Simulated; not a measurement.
# BaVO3, PBE with spin-orbit coupling: a self-consistent calculation at fixed positions

Program: an electronic-structure code (development build), plane waves with its own PAW datasets. The cell is a known structure type with other elements put in, at an estimated volume. It was generated, and needn't be a real material.

## Input

Lengths are in Å, energies in eV and positions fractional. Keys for the starting density, mixing and convergence are left out.

```yaml
crystal:
  lattice:
    - [3.956075, 0.0, 0.0]
    - [0.0, 3.956075, 0.0]
    - [0.0, 0.0, 3.956075]
  atoms:
    - { symbol: Ba, position: [0.0, 0.0, 0.0] }
    - { symbol: V, position: [0.5, 0.5, 0.5], spin: 2, spin_axis: [0.0, 0.0, 1.0] }
    - { symbol: O, position: [0.5, 0.5, 0.0] }
    - { symbol: O, position: [0.0, 0.5, 0.5] }
    - { symbol: O, position: [0.5, 0.0, 0.5] }
kpoints:
  mp_grid: { grid: [5, 5, 5], shift: [0.0, 0.0, 0.0] }
magnetization:
  noncollinear: true
  spin_orbit: true
scf:
  occupations: { method: fermi_dirac }
hamiltonian:
  pseudopotentials: { kind: paw_fr }
  xc: pbe
basis:
  ecutwfc: 420
```

## Result

- Free energy: -10575.0570 eV per cell, -2115.0114 eV per atom (its zero depends on the PAW datasets)
- Energy extrapolated to zero smearing: -10575.0320 eV per cell
- Valence electrons: 41
- k-points at the start of the run: 18
- Spin: spinor wavefunctions
- Total spin moment of the cell: about (0.0, 0.0, 0.8) μB

Electrons near each atom are the smooth valence density's integral over a sphere (radii in Å: Ba 1.40, V 1.40, O 0.95). The spheres may overlap, only waves up to 11 Å⁻¹ are summed, and the values aren't ionic charges. The spin moments are the program's own, under a smooth weight round each atom that overlaps its neighbours', so an atom can show some of a neighbour's spin and they needn't add up to the total.

| Atom | Electrons | Spin moment (x, y, z), μB |
|---|---|---|
| Ba 1 | 7.47 | 0.00, 0.00, 0.00 |
| V 2 | 13.00 | 0.00, 0.00, 0.67 |
| O 3 | 5.69 | 0.00, 0.00, 0.06 |
| O 4 | 5.69 | 0.00, 0.00, 0.06 |
| O 5 | 5.69 | 0.00, 0.00, 0.06 |

Long-wave Fourier components of the smooth valence density, as its integral over the cell times exp(-iG·r), in electrons:

| h k l | d, Å | Re | Im |
|---|---|---|---|
| 0 0 1 | 3.956 | -9.55 | 0.00 |
| 0 1 0 | 3.956 | -9.55 | 0.00 |
| 1 0 0 | 3.956 | -9.55 | 0.00 |
| 0 1 1 | 2.797 | 6.48 | 0.00 |
| 0 1 -1 | 2.797 | 6.48 | 0.00 |
| 1 0 1 | 2.797 | 6.48 | 0.00 |
| 1 0 -1 | 2.797 | 6.48 | 0.00 |
| 1 1 0 | 2.797 | 6.48 | 0.00 |
| 1 -1 0 | 2.797 | 6.48 | 0.00 |
| 1 1 1 | 2.284 | 5.92 | 0.00 |
| 1 1 -1 | 2.284 | 5.92 | 0.00 |
| 1 -1 1 | 2.284 | 5.92 | 0.00 |
| 1 -1 -1 | 2.284 | 5.92 | 0.00 |
| 0 0 2 | 1.978 | 15.4 | 0.00 |

This state isn't known to be the ground state.
